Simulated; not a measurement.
# Bi4S4Br4, PBE: a self-consistent calculation at fixed positions

Program: an electronic-structure code (development build), plane waves with its own PAW datasets. The cell is disordered. It was generated, and needn't be a real material.

## Input

Lengths are in Å, energies in eV and positions fractional. Keys for the starting density, mixing and convergence are left out.

```yaml
crystal:
  lattice:
    - [7.89598, 1.019366, 0.375086]
    - [-0.257714, 6.10787, -0.56943]
    - [-0.549651, 0.12004, 7.144599]
  atoms:
    - { symbol: Bi, position: [0.018836, 0.440704, 0.962214] }
    - { symbol: Bi, position: [0.796059, 0.765847, 0.65616] }
    - { symbol: Bi, position: [0.147503, 0.262372, 0.519472] }
    - { symbol: Bi, position: [0.537731, 0.359981, 0.734678] }
    - { symbol: S, position: [0.476962, 0.961521, 0.447596] }
    - { symbol: S, position: [0.729185, 0.562475, 0.250049] }
    - { symbol: S, position: [0.530191, 0.882178, 0.061045] }
    - { symbol: S, position: [0.002199, 0.946835, 0.001689] }
    - { symbol: Br, position: [0.801686, 0.102083, 0.3282] }
    - { symbol: Br, position: [0.254337, 0.769237, 0.729896] }
    - { symbol: Br, position: [0.086177, 0.734624, 0.345988] }
    - { symbol: Br, position: [0.415188, 0.343147, 0.160907] }
kpoints:
  mp_grid: { grid: [3, 3, 3], shift: [0.0, 0.0, 0.0] }
magnetization:
  spin_polarized: false
scf:
  occupations: { method: fermi_dirac }
  lower_state_search: "off"
hamiltonian:
  pseudopotentials: { kind: paw }
  xc: pbe
basis:
  ecutwfc: 420
```

## Result

- Free energy: -64322.0221 eV per cell, -5360.1685 eV per atom (its zero depends on the PAW datasets)
- Energy extrapolated to zero smearing: -64321.8384 eV per cell
- Valence electrons: 112
- k-points at the start of the run: 14
- Spin: not polarised

Electrons near each atom are the smooth valence density's integral over a sphere (radii in Å: Bi 1.40, S 1.32, Br 1.40). The spheres may overlap, only waves up to 11 Å⁻¹ are summed, and the values aren't ionic charges.

| Atom | Electrons |
|---|---|
| Bi 1 | 12.55 |
| Bi 2 | 12.55 |
| Bi 3 | 12.54 |
| Bi 4 | 12.55 |
| S 5 | 4.95 |
| S 6 | 4.92 |
| S 7 | 4.84 |
| S 8 | 4.99 |
| Br 9 | 5.93 |
| Br 10 | 5.93 |
| Br 11 | 5.98 |
| Br 12 | 5.91 |

Long-wave Fourier components of the smooth valence density, as its integral over the cell times exp(-iG·r), in electrons:

| h k l | d, Å | Re | Im |
|---|---|---|---|
| 1 0 0 | 7.942 | 7.93 | 2.46 |
| 0 0 1 | 7.146 | -7.39 | 10.2 |
| 0 1 0 | 6.104 | -9.14 | -2.92 |
| 1 0 -1 | 5.369 | 3.46 | 3.98 |
| 1 0 1 | 5.257 | 1.65 | -1.48 |
| 1 1 0 | 5.037 | -15.3 | 7.10 |
| 0 1 -1 | 4.812 | -7.04 | 8.21 |
| 1 -1 0 | 4.664 | 8.68 | -2.67 |
| 0 1 1 | 4.487 | -10.8 | -6.55 |
| 1 1 -1 | 4.264 | 7.56 | 0.36 |
| 1 1 1 | 3.985 | 1.02 | -0.59 |
| 1 -1 1 | 3.982 | -6.18 | 7.54 |
| 2 0 0 | 3.971 | 10.9 | -9.50 |
| 1 -1 -1 | 3.833 | -18.0 | -7.00 |

This state isn't known to be the ground state.
